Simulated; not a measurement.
# ScGa2, PBEsol: a self-consistent calculation at fixed positions

Program: an electronic-structure code (development build), plane waves with its own PAW datasets. The cell is a known structure type with other elements put in, then strained and with its atoms displaced. It was generated, and needn't be a real material.

## Input

Lengths are in Å, energies in eV and positions fractional. Keys for the starting density, mixing and convergence are left out.

```yaml
crystal:
  lattice:
    - [1.860771, 3.226481, -0.005478]
    - [-1.872829, 3.233442, 0.002965]
    - [-0.008928, -0.001534, 3.94077]
  atoms:
    - { symbol: Sc, position: [0.961891, 0.032465, 0.989635] }
    - { symbol: Ga, position: [0.317652, 0.362826, 0.495642] }
    - { symbol: Ga, position: [0.646947, 0.688807, 0.489028] }
kpoints:
  mp_grid: { grid: [6, 6, 5], shift: [0.0, 0.5, 0.5] }
magnetization:
  spin_polarized: false
scf:
  occupations: { method: methfessel_paxton, width: 0.2788 }
  lower_state_search: "off"
hamiltonian:
  pseudopotentials: { kind: paw }
  xc: pbesol
basis:
  ecutwfc: 420
```

## Result

- Free energy: -9598.4455 eV per cell, -3199.4818 eV per atom (its zero depends on the PAW datasets)
- Energy extrapolated to zero smearing: -9598.4436 eV per cell
- Valence electrons: 37
- k-points at the start of the run: 90
- Spin: not polarised

Electrons near each atom are the smooth valence density's integral over a sphere (radii in Å: Sc 1.40, Ga 1.40). The spheres may overlap, only waves up to 11 Å⁻¹ are summed, and the values aren't ionic charges.

| Atom | Electrons |
|---|---|
| Sc 1 | 9.58 |
| Ga 2 | 13.03 |
| Ga 3 | 13.03 |

Long-wave Fourier components of the smooth valence density, as its integral over the cell times exp(-iG·r), in electrons:

| h k l | d, Å | Re | Im |
|---|---|---|---|
| 0 0 1 | 3.941 | -13.0 | -0.49 |
| 0 1 0 | 3.238 | -3.20 | 0.24 |
| 1 1 0 | 3.230 | -2.20 | 0.70 |
| 1 0 0 | 3.227 | -3.15 | 0.52 |
| 0 1 1 | 2.506 | 14.0 | -1.73 |
| 1 0 -1 | 2.502 | 13.2 | 1.42 |
| 1 1 -1 | 2.499 | 13.2 | -0.94 |
| 0 1 -1 | 2.497 | 13.1 | -3.11 |
| 1 1 1 | 2.497 | 12.6 | 0.51 |
| 1 0 1 | 2.492 | 13.5 | 2.94 |
| 0 0 2 | 1.970 | 17.5 | 1.83 |
| 1 2 0 | 1.868 | 16.3 | -3.35 |
| 1 -1 0 | 1.867 | 15.8 | 5.07 |
| 2 1 0 | 1.862 | 16.4 | 1.77 |

This state isn't known to be the ground state.
